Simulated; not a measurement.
# Br6PTl2Rh, PBE: a self-consistent calculation at fixed positions

Program: an electronic-structure code (development build), plane waves with its own PAW datasets. The cell is a known structure type with other elements put in, then strained and with its atoms displaced. It was generated, and needn't be a real material.

## Input

Lengths are in Å, energies in eV and positions fractional. Keys for the starting density, mixing and convergence are left out.

```yaml
crystal:
  lattice:
    - [-0.026807, 5.159569, 5.139744]
    - [5.163147, -0.096367, 5.209303]
    - [5.097024, 5.163006, -0.030244]
  atoms:
    - { symbol: Br, position: [0.774704, 0.242424, 0.219542] }
    - { symbol: Br, position: [0.233597, 0.765454, 0.238603] }
    - { symbol: Br, position: [0.229754, 0.766394, 0.755673] }
    - { symbol: Br, position: [0.775186, 0.228955, 0.755208] }
    - { symbol: Br, position: [0.216022, 0.239361, 0.796145] }
    - { symbol: Br, position: [0.782059, 0.767205, 0.210683] }
    - { symbol: P, position: [0.518859, 0.482362, 0.515097] }
    - { symbol: Tl, position: [0.24881, 0.252432, 0.23412] }
    - { symbol: Tl, position: [0.741291, 0.761067, 0.744935] }
    - { symbol: Rh, position: [0.993783, 0.009871, 0.009659] }
kpoints:
  mp_grid: { grid: [3, 3, 3], shift: [0.5, 0.0, 0.0] }
magnetization:
  spin_polarized: false
scf:
  occupations: { method: fermi_dirac }
  lower_state_search: "off"
hamiltonian:
  pseudopotentials: { kind: paw }
  xc: pbe
basis:
  ecutwfc: 420
```

## Result

- Free energy: -46748.7872 eV per cell, -4674.8787 eV per atom (its zero depends on the PAW datasets)
- Energy extrapolated to zero smearing: -46748.7531 eV per cell
- Valence electrons: 90
- k-points at the start of the run: 14
- Spin: not polarised

Electrons near each atom are the smooth valence density's integral over a sphere (radii in Å: Br 1.40, P 1.39, Tl 1.40, Rh 1.40). The spheres may overlap, only waves up to 11 Å⁻¹ are summed, and the values aren't ionic charges.

| Atom | Electrons |
|---|---|
| Br 1 | 6.23 |
| Br 2 | 6.09 |
| Br 3 | 6.07 |
| Br 4 | 6.12 |
| Br 5 | 6.18 |
| Br 6 | 6.15 |
| P 7 | 3.92 |
| Tl 8 | 11.08 |
| Tl 9 | 11.08 |
| Rh 10 | 16.68 |

Long-wave Fourier components of the smooth valence density, as its integral over the cell times exp(-iG·r), in electrons:

| h k l | d, Å | Re | Im |
|---|---|---|---|
| 0 1 0 | 6.071 | 14.9 | -1.33 |
| 0 0 1 | 5.968 | 16.7 | -0.51 |
| 1 0 0 | 5.964 | 16.0 | 0.89 |
| 1 1 1 | 5.923 | 11.9 | -0.92 |
| 1 0 1 | 5.208 | 8.03 | -2.40 |
| 1 1 0 | 5.189 | 8.21 | -0.52 |
| 0 1 1 | 5.143 | 7.73 | -2.72 |
| 0 1 -1 | 3.712 | 23.9 | -2.13 |
| 1 -1 0 | 3.692 | 23.6 | 2.37 |
| 1 2 1 | 3.666 | 23.2 | -0.99 |
| 2 1 1 | 3.641 | 23.4 | 0.87 |
| 1 0 -1 | 3.639 | 24.1 | 0.74 |
| 1 1 2 | 3.627 | 22.8 | -1.77 |
| 1 -1 1 | 3.170 | 8.91 | 1.14 |

This state isn't known to be the ground state.
